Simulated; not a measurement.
# AlAsO10CoReSr2, RPBE: a self-consistent calculation at fixed positions

Program: an electronic-structure code (development build), plane waves with its own PAW datasets. The cell is a stack of two films. It was generated, and needn't be a real material.

## Input

Lengths are in Å, energies in eV and positions fractional. Keys for the starting density, mixing and convergence are left out.

```yaml
crystal:
  lattice:
    - [6.361576, -0.044005, -0.014219]
    - [0.036499, -5.279215, -0.007291]
    - [-0.016793, 0.010382, 7.459566]
  atoms:
    - { symbol: Al, position: [0.655222, 0.180008, 0.189186] }
    - { symbol: As, position: [0.941984, 0.653017, 0.235239] }
    - { symbol: O, position: [0.170757, 0.765065, 0.132664] }
    - { symbol: O, position: [0.40657, 0.304981, 0.149483] }
    - { symbol: O, position: [0.639972, 0.848366, 0.100859] }
    - { symbol: O, position: [0.896161, 0.267741, 0.120062] }
    - { symbol: O, position: [0.03898, 0.851763, 0.789914] }
    - { symbol: O, position: [0.563182, 0.929095, 0.804767] }
    - { symbol: O, position: [0.474013, 0.396298, 0.815657] }
    - { symbol: O, position: [0.035045, 0.329155, 0.833877] }
    - { symbol: Co, position: [0.745563, 0.603452, 0.817208] }
    - { symbol: Re, position: [0.286973, 0.171835, 0.778145] }
    - { symbol: Sr, position: [0.806084, 0.159869, 0.547788] }
    - { symbol: Sr, position: [0.274658, 0.599346, 0.529297] }
    - { symbol: O, position: [0.791226, 0.649514, 0.521799] }
    - { symbol: O, position: [0.268923, 0.159227, 0.554282] }
kpoints:
  mp_grid: { grid: [3, 4, 3], shift: [0.0, 0.0, 0.5] }
magnetization:
  spin_polarized: false
scf:
  occupations: { method: gaussian, width: 0.0614 }
  lower_state_search: "off"
hamiltonian:
  pseudopotentials: { kind: paw }
  xc: rpbe
basis:
  ecutwfc: 420
```

## Result

- Free energy: -34199.1146 eV per cell, -2137.4447 eV per atom (its zero depends on the PAW datasets)
- Energy extrapolated to zero smearing: -34199.1076 eV per cell
- Valence electrons: 130
- k-points at the start of the run: 19
- Spin: not polarised

Electrons near each atom are the smooth valence density's integral over a sphere (radii in Å: Al 1.40, As 1.40, O 0.95, Co 1.39, Re 1.40, Sr 1.40). The spheres may overlap, only waves up to 11 Å⁻¹ are summed, and the values aren't ionic charges.

| Atom | Electrons |
|---|---|
| Al 1 | 3.84 |
| As 2 | 14.21 |
| O 3 | 5.51 |
| O 4 | 5.55 |
| O 5 | 5.46 |
| O 6 | 5.60 |
| O 7 | 5.46 |
| O 8 | 5.51 |
| O 9 | 5.81 |
| O 10 | 5.61 |
| Co 11 | 16.12 |
| Re 12 | 15.05 |
| Sr 13 | 8.03 |
| Sr 14 | 8.05 |
| O 15 | 5.48 |
| O 16 | 5.91 |

Long-wave Fourier components of the smooth valence density, as its integral over the cell times exp(-iG·r), in electrons:

| h k l | d, Å | Re | Im |
|---|---|---|---|
| 0 0 1 | 7.460 | 8.52 | 23.4 |
| 1 0 0 | 6.361 | 9.45 | 7.46 |
| 0 1 0 | 5.279 | -12.8 | 3.78 |
| 1 0 -1 | 4.851 | -5.47 | 17.5 |
| 1 0 1 | 4.830 | 0.65 | -6.66 |
| 0 1 -1 | 4.315 | -12.1 | -0.48 |
| 0 1 1 | 4.303 | 10.0 | 4.91 |
| 1 1 0 | 4.090 | -26.2 | 0.24 |
| 1 -1 0 | 4.035 | 12.8 | -21.6 |
| 0 0 2 | 3.730 | -25.6 | -5.44 |
| 1 1 -1 | 3.594 | -24.4 | 4.83 |
| 1 1 1 | 3.579 | 11.9 | -13.1 |
| 1 -1 -1 | 3.550 | -2.41 | -25.0 |
| 1 -1 1 | 3.548 | 5.70 | 16.8 |

This state isn't known to be the ground state.
